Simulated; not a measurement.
# AgNb2, PBE: a self-consistent calculation at fixed positions

Program: an electronic-structure code (development build), plane waves with its own PAW datasets. The cell is a known structure type with other elements put in, at an estimated volume. It was generated, and needn't be a real material.

## Input

Lengths are in Å, energies in eV and positions fractional. Keys for the starting density, mixing and convergence are left out.

```yaml
crystal:
  lattice:
    - [0.0, 3.301583, 3.301583]
    - [3.301583, 0.0, 3.301583]
    - [3.301583, 3.301583, 0.0]
  atoms:
    - { symbol: Ag, position: [0.0, 0.0, 0.0] }
    - { symbol: Nb, position: [0.25, 0.25, 0.25] }
    - { symbol: Nb, position: [0.75, 0.75, 0.75] }
kpoints:
  mp_grid: { grid: [5, 5, 5], shift: [0.0, 0.0, 0.0] }
magnetization:
  spin_polarized: false
scf:
  occupations: { method: fermi_dirac }
  lower_state_search: "off"
hamiltonian:
  pseudopotentials: { kind: paw }
  xc: pbe
basis:
  ecutwfc: 420
```

## Result

- Free energy: -16691.6522 eV per cell, -5563.8841 eV per atom (its zero depends on the PAW datasets)
- Energy extrapolated to zero smearing: -16691.5743 eV per cell
- Valence electrons: 45
- k-points at the start of the run: 10
- Spin: not polarised

Electrons near each atom are the smooth valence density's integral over a sphere (radii in Å: Ag 1.40, Nb 1.40). The spheres may overlap, only waves up to 11 Å⁻¹ are summed, and the values aren't ionic charges.

| Atom | Electrons |
|---|---|
| Ag 1 | 18.32 |
| Nb 2 | 11.00 |
| Nb 3 | 11.00 |

Long-wave Fourier components of the smooth valence density, as its integral over the cell times exp(-iG·r), in electrons:

| h k l | d, Å | Re | Im |
|---|---|---|---|
| 0 0 1 | 3.812 | 14.5 | 0.00 |
| 0 1 0 | 3.812 | 14.5 | 0.00 |
| 1 0 0 | 3.812 | 14.5 | 0.00 |
| 1 1 1 | 3.812 | 14.5 | 0.00 |
| 0 1 1 | 3.302 | -1.30 | 0.00 |
| 1 0 1 | 3.302 | -1.30 | 0.00 |
| 1 1 0 | 3.302 | -1.30 | 0.00 |
| 0 1 -1 | 2.335 | 19.7 | 0.00 |
| 1 0 -1 | 2.335 | 19.7 | 0.00 |
| 1 1 2 | 2.335 | 19.7 | 0.00 |
| 1 2 1 | 2.335 | 19.7 | 0.00 |
| 1 -1 0 | 2.335 | 19.7 | 0.00 |
| 2 1 1 | 2.335 | 19.7 | 0.00 |
| 0 1 2 | 1.991 | 8.13 | 0.00 |

This state isn't known to be the ground state.
